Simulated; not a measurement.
# BePt2, PBE0 with spin-orbit coupling: a self-consistent calculation at fixed positions

Program: an electronic-structure code (development build), plane waves with its own PAW datasets. The cell is a known structure type with other elements put in, then strained and with its atoms displaced. It was generated, and needn't be a real material.

## Input

Lengths are in Å, energies in eV and positions fractional. Keys for the starting density, mixing and convergence are left out.

```yaml
crystal:
  lattice:
    - [-0.00434, 2.640422, 2.344618]
    - [2.772381, -0.095766, 2.436045]
    - [2.692102, 2.651569, -0.015487]
  atoms:
    - { symbol: Be, position: [0.895661, 0.9977, 0.973648] }
    - { symbol: Pt, position: [0.292769, 0.284103, 0.240156] }
    - { symbol: Pt, position: [0.783667, 0.708492, 0.72515] }
kpoints:
  mp_grid: { grid: [4, 4, 4], shift: [0, 0, 0] }
magnetization:
  noncollinear: true
  spin_orbit: true
scf:
  occupations: { method: fermi_dirac }
hamiltonian:
  pseudopotentials: { kind: paw_fr }
  xc: pbe0
basis:
  ecutwfc: 420
```

## Result

The hybrid ran on the mesh above. Its free energy and density were then corrected to a 6×6×6 mesh, by adding the change that a PBE run showed between the two meshes.

- Free energy: -25159.0635 eV per cell, -8386.3545 eV per atom (its zero depends on the PAW datasets)
- Valence electrons: 38
- k-points at the start of the run: 36
- Spin: spinor wavefunctions, with every site's spin moment under 0.01 μB

Electrons near each atom are the smooth valence density's integral over a sphere (radii in Å: Be 1.31, Pt 1.40). The spheres may overlap, only waves up to 11 Å⁻¹ are summed, and the values aren't ionic charges.

| Atom | Electrons |
|---|---|
| Be 1 | 4.15 |
| Pt 2 | 17.86 |
| Pt 3 | 17.82 |

Long-wave Fourier components of the smooth valence density, as its integral over the cell times exp(-iG·r), in electrons:

| h k l | d, Å | Re | Im |
|---|---|---|---|
| 0 1 0 | 3.099 | -4.55 | -0.14 |
| 0 0 1 | 2.980 | -0.40 | -0.01 |
| 1 1 1 | 2.954 | 6.90 | -0.24 |
| 1 0 0 | 2.950 | -0.17 | 0.54 |
| 0 1 1 | 2.732 | -18.3 | -2.43 |
| 1 0 1 | 2.691 | -18.9 | 2.98 |
| 1 1 0 | 2.396 | -15.6 | 3.76 |
| 1 -1 0 | 1.947 | 11.4 | -3.02 |
| 1 1 2 | 1.889 | 10.7 | 0.06 |
| 1 2 1 | 1.828 | 9.06 | -0.74 |
| 0 1 -1 | 1.827 | 10.5 | -0.91 |
| 1 0 -1 | 1.776 | 9.45 | -3.44 |
| 2 1 1 | 1.754 | 8.64 | -3.16 |
| 0 2 1 | 1.659 | 4.17 | 0.62 |

This state isn't known to be the ground state.
